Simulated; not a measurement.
# Se2NaCr, a composed functional: a self-consistent calculation at fixed positions

Program: an electronic-structure code (development build), plane waves with its own PAW datasets. The cell is a known structure type with other elements put in, then strained and with its atoms displaced. It was generated, and needn't be a real material.

## Input

Lengths are in Å, energies in eV and positions fractional. Keys for the starting density, mixing and convergence are left out.

```yaml
crystal:
  lattice:
    - [3.699073, 0.018129, -0.004476]
    - [-1.833836, 3.240624, 0.017939]
    - [-1.852622, 1.10786, 6.934226]
  atoms:
    - { symbol: Se, position: [0.227354, 0.687423, 0.809501] }
    - { symbol: Se, position: [0.726491, 0.199133, 0.250361] }
    - { symbol: Na, position: [0.500185, 0.477831, 0.510553] }
    - { symbol: Cr, position: [0.967059, 0.959647, 0.9888] }
kpoints:
  mp_grid: { grid: [3, 3, 2], shift: [0, 0, 0] }
magnetization:
  spin_polarized: false
scf:
  occupations: { method: methfessel_paxton, width: 0.018 }
hamiltonian:
  pseudopotentials: { kind: paw }
  xc:
    exchange: pbe
    correlation: pbe
    exx: { coeff: 0.342, omega: 0.216 }
basis:
  ecutwfc: 420
```

## Result

The hybrid ran on the mesh above. Its free energy and density were then corrected to a 6×6×3 mesh, by adding the change that a PBE run showed between the two meshes.

- Free energy: -15805.7955 eV per cell, -3951.4489 eV per atom (its zero depends on the PAW datasets)
- Valence electrons: 55
- k-points at the start of the run: 10
- Spin: not polarised

Electrons near each atom are the smooth valence density's integral over a sphere (radii in Å: Se 1.40, Na 1.40, Cr 1.40). The spheres may overlap, only waves up to 11 Å⁻¹ are summed, and the values aren't ionic charges.

| Atom | Electrons |
|---|---|
| Se 1 | 15.24 |
| Se 2 | 15.00 |
| Na 3 | 8.34 |
| Cr 4 | 13.03 |

Long-wave Fourier components of the smooth valence density, as the integral over the cell of the density times exp(-iG·r), in electrons:

| h k l | d, Å | Re | Im |
|---|---|---|---|
| 0 0 1 | 6.926 | 9.81 | 0.38 |
| 0 0 2 | 3.463 | -3.65 | 8.69 |
| 0 1 0 | 3.206 | 1.78 | 1.24 |
| 1 0 0 | 3.191 | 2.59 | 1.97 |
| 1 -1 -1 | 3.167 | -0.56 | -0.51 |
| 0 1 1 | 3.110 | -6.04 | -0.16 |
| 1 0 -1 | 3.081 | -4.54 | -5.45 |
| 1 -1 0 | 3.053 | -5.56 | 3.28 |
| 1 0 1 | 2.745 | 34.9 | 1.12 |
| 0 1 -1 | 2.743 | 31.9 | 13.2 |
| 1 -1 -2 | 2.734 | 34.0 | 1.48 |
| 0 1 2 | 2.572 | -4.93 | 3.27 |
| 1 0 -2 | 2.546 | -3.89 | -3.74 |
| 1 -1 1 | 2.528 | -1.76 | 3.13 |

This state isn't known to be the ground state. Spin polarisation was switched off, and a magnetic state may lie much lower.
